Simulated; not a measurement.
# In5AgSe8, a composed functional: a self-consistent calculation at fixed positions

Program: an electronic-structure code (development build), plane waves with its own PAW datasets. The cell matches entry 1509418 of the Crystallography Open Database, at 1.019 times its volume per atom.

## Input

Lengths are in Å, energies in eV and positions fractional. Keys for the starting density, mixing and convergence are left out.

```yaml
crystal:
  lattice:
    - [5.8304437, 0.0, 0.0]
    - [0.0, 5.8304437, 0.0]
    - [0.0, 0.0, 11.69661439]
  atoms:
    - { symbol: In, position: [0.0, 0.5, 0.25013] }
    - { symbol: In, position: [0.5, 0.0, 0.74987] }
    - { symbol: In, position: [0.0, 0.5, 0.74987] }
    - { symbol: In, position: [0.5, 0.0, 0.25013] }
    - { symbol: Ag, position: [0.0, 0.0, 0.5] }
    - { symbol: In, position: [0.5, 0.5, 0.0] }
    - { symbol: Se, position: [0.22834, 0.22834, 0.11225] }
    - { symbol: Se, position: [0.22834, 0.77166, 0.88775] }
    - { symbol: Se, position: [0.77166, 0.77166, 0.11225] }
    - { symbol: Se, position: [0.77166, 0.22834, 0.88775] }
    - { symbol: Se, position: [0.72177, 0.72177, 0.61414] }
    - { symbol: Se, position: [0.72177, 0.27823, 0.38586] }
    - { symbol: Se, position: [0.27823, 0.27823, 0.61414] }
    - { symbol: Se, position: [0.27823, 0.72177, 0.38586] }
kpoints:
  mp_grid: { grid: [3, 3, 2], shift: [0.0, 0.0, 0.0] }
magnetization:
  spin_polarized: false
scf:
  occupations: { method: gaussian, width: 0.0263 }
  lower_state_search: "off"
hamiltonian:
  pseudopotentials: { kind: paw }
  xc: { exchange: { pbe: 0.67, rpw86: 0.33 }, correlation: vwn5 }
basis:
  ecutwfc: 420
```

## Result

- Free energy: -80167.9982 eV per cell, -5726.2856 eV per atom (its zero depends on the PAW datasets)
- Energy extrapolated to zero smearing: -80167.9982 eV per cell
- Valence electrons: 212
- k-points at the start of the run: 6
- Spin: not polarised

Electrons near each atom are the smooth valence density's integral over a sphere (radii in Å: In 1.40, Ag 1.40, Se 1.40). The spheres may overlap, only waves up to 11 Å⁻¹ are summed, and the values aren't ionic charges.

| Atom | Electrons |
|---|---|
| In 1 | 11.51 |
| In 2 | 11.51 |
| In 3 | 11.51 |
| In 4 | 11.51 |
| Ag 5 | 18.09 |
| In 6 | 11.54 |
| Se 7 | 15.11 |
| Se 8 | 15.11 |
| Se 9 | 15.11 |
| Se 10 | 15.11 |
| Se 11 | 15.05 |
| Se 12 | 15.05 |
| Se 13 | 15.05 |
| Se 14 | 15.05 |

Long-wave Fourier components of the smooth valence density, as its integral over the cell times exp(-iG·r), in electrons:

| h k l | d, Å | Re | Im |
|---|---|---|---|
| 0 0 1 | 11.697 | -5.75 | 0.00 |
| 0 0 2 | 5.848 | 1.14 | 0.00 |
| 0 1 0 | 5.830 | 3.66 | 0.00 |
| 1 0 0 | 5.830 | 3.66 | 0.00 |
| 0 1 1 | 5.218 | -13.6 | 0.00 |
| 0 1 -1 | 5.218 | -13.6 | 0.00 |
| 1 0 1 | 5.218 | -13.6 | 0.00 |
| 1 0 -1 | 5.218 | -13.6 | 0.00 |
| 0 1 2 | 4.129 | 5.77 | 0.00 |
| 0 1 -2 | 4.129 | 5.77 | 0.00 |
| 1 0 2 | 4.129 | 5.77 | 0.00 |
| 1 0 -2 | 4.129 | 5.77 | 0.00 |
| 1 1 0 | 4.123 | -10.1 | 0.00 |
| 1 -1 0 | 4.123 | -10.1 | 0.00 |

This state isn't known to be the ground state.
